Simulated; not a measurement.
# Cl4Se4, BLYP: a self-consistent calculation at fixed positions

Program: an electronic-structure code (development build), plane waves with its own PAW datasets. The cell is a known structure type with other elements put in, then strained and with its atoms displaced. It was generated, and needn't be a real material.

## Input

Lengths are in Å, energies in eV and positions fractional. Keys for the starting density, mixing and convergence are left out.

```yaml
crystal:
  lattice:
    - [-14.110957, -0.115607, 0.170207]
    - [-0.059822, -3.2586, 2.629407]
    - [-0.004406, 3.227146, 2.589451]
  atoms:
    - { symbol: Cl, position: [0.825162, 0.983128, 0.076366] }
    - { symbol: Cl, position: [0.168932, 0.066186, 0.934883] }
    - { symbol: Cl, position: [0.665747, 0.472057, 0.547488] }
    - { symbol: Cl, position: [0.339568, 0.515078, 0.449091] }
    - { symbol: Se, position: [0.976196, 0.144739, 0.462398] }
    - { symbol: Se, position: [0.057717, 0.517954, 0.236649] }
    - { symbol: Se, position: [0.542522, 0.724727, 0.908501] }
    - { symbol: Se, position: [0.455479, 0.884807, 0.635992] }
kpoints:
  mp_grid: { grid: [2, 5, 5], shift: [0.0, 0.5, 0.5] }
magnetization:
  spin_polarized: false
scf:
  occupations: { method: fermi_dirac }
  lower_state_search: "off"
hamiltonian:
  pseudopotentials: { kind: paw }
  xc: blyp
basis:
  ecutwfc: 420
```

## Result

- Free energy: -26257.5328 eV per cell, -3282.1916 eV per atom (its zero depends on the PAW datasets)
- Energy extrapolated to zero smearing: -26257.5266 eV per cell
- Valence electrons: 92
- k-points at the start of the run: 26
- Spin: not polarised

Electrons near each atom are the smooth valence density's integral over a sphere (radii in Å: Cl 1.28, Se 1.40). The spheres may overlap, only waves up to 11 Å⁻¹ are summed, and the values aren't ionic charges.

| Atom | Electrons |
|---|---|
| Cl 1 | 5.99 |
| Cl 2 | 6.07 |
| Cl 3 | 6.12 |
| Cl 4 | 6.15 |
| Se 5 | 14.73 |
| Se 6 | 14.77 |
| Se 7 | 15.66 |
| Se 8 | 15.70 |

Long-wave Fourier components of the smooth valence density, as the integral over the cell of the density times exp(-iG·r), in electrons:

| h k l | d, Å | Re | Im |
|---|---|---|---|
| 1 0 0 | 14.106 | -0.69 | -3.14 |
| 2 0 0 | 7.053 | 37.1 | -5.11 |
| 3 0 0 | 4.702 | -0.03 | -7.45 |
| 0 1 0 | 4.089 | 2.28 | 10.4 |
| 0 0 1 | 4.042 | -9.27 | 0.55 |
| 1 1 0 | 3.958 | -2.11 | -25.9 |
| 1 -1 0 | 3.897 | -2.12 | 31.3 |
| 1 0 1 | 3.894 | -6.59 | -27.1 |
| 1 0 -1 | 3.877 | -2.55 | 32.4 |
| 2 1 0 | 3.583 | 6.06 | 25.2 |
| 4 0 0 | 3.527 | 13.9 | -4.79 |
| 2 0 1 | 3.520 | -11.9 | -11.4 |
| 2 0 -1 | 3.494 | -5.44 | -15.2 |
| 2 -1 0 | 3.493 | 0.81 | 5.72 |

This state isn't known to be the ground state.
